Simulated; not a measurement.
# Re2B4, a composed functional: a self-consistent calculation at fixed positions

Program: an electronic-structure code (development build), plane waves with its own PAW datasets. The cell matches entry 2310090 of the Crystallography Open Database, at 0.968 times its volume per atom.

## Input

Lengths are in Å, energies in eV and positions fractional. Keys for the starting density, mixing and convergence are left out.

```yaml
crystal:
  lattice:
    - [2.86862534, 0.0, 0.0]
    - [-1.43431267, 2.48429879, 0.0]
    - [0.0, 0.0, 7.39709666]
  atoms:
    - { symbol: Re, position: [0.3333, 0.6667, 0.25] }
    - { symbol: Re, position: [0.6666, 0.3333, 0.75] }
    - { symbol: B, position: [0.3333, 0.6667, 0.548] }
    - { symbol: B, position: [0.6666, 0.3333, 0.048] }
    - { symbol: B, position: [0.3333, 0.6667, 0.952] }
    - { symbol: B, position: [0.6667, 0.3334, 0.452] }
kpoints:
  mp_grid: { grid: [7, 7, 3], shift: [0.0, 0.0, 0.5] }
magnetization:
  spin_polarized: false
scf:
  occupations: { method: fermi_dirac }
  lower_state_search: "off"
hamiltonian:
  pseudopotentials: { kind: paw }
  xc:
    exchange: { pbe: { weight: 1.0, kappa: 1.109, mu: 0.2758 } }
    correlation: pbe
basis:
  ecutwfc: 420
```

## Result

- Free energy: -22557.0545 eV per cell, -3759.5091 eV per atom (its zero depends on the PAW datasets)
- Energy extrapolated to zero smearing: -22557.0337 eV per cell
- Valence electrons: 42
- k-points at the start of the run: 74
- Spin: not polarised

Electrons near each atom are the smooth valence density's integral over a sphere (radii in Å: Re 1.40, B 1.15). The spheres may overlap, only waves up to 11 Å⁻¹ are summed, and the values aren't ionic charges.

| Atom | Electrons |
|---|---|
| Re 1 | 14.32 |
| Re 2 | 14.32 |
| B 3 | 3.57 |
| B 4 | 3.57 |
| B 5 | 3.57 |
| B 6 | 3.57 |

Long-wave Fourier components of the smooth valence density, as its integral over the cell times exp(-iG·r), in electrons:

| h k l | d, Å | Re | Im |
|---|---|---|---|
| 0 0 2 | 3.699 | -13.9 | 0.00 |
| 1 0 0 | 2.484 | -8.56 | 0.00 |
| 1 -1 0 | 2.484 | -8.56 | 0.00 |
| 0 1 0 | 2.484 | -8.55 | 0.00 |
| 1 0 1 | 2.355 | -9.50 | 0.00 |
| 1 0 -1 | 2.355 | 9.50 | 0.00 |
| 1 -1 1 | 2.355 | 9.50 | 0.00 |
| 1 -1 -1 | 2.355 | -9.50 | 0.00 |
| 0 1 1 | 2.355 | 9.50 | 0.00 |
| 0 1 -1 | 2.355 | -9.50 | 0.00 |
| 1 0 2 | 2.062 | 3.77 | 0.00 |
| 1 0 -2 | 2.062 | 3.77 | 0.00 |
| 1 -1 2 | 2.062 | 3.77 | 0.00 |
| 1 -1 -2 | 2.062 | 3.77 | 0.00 |

This state isn't known to be the ground state.
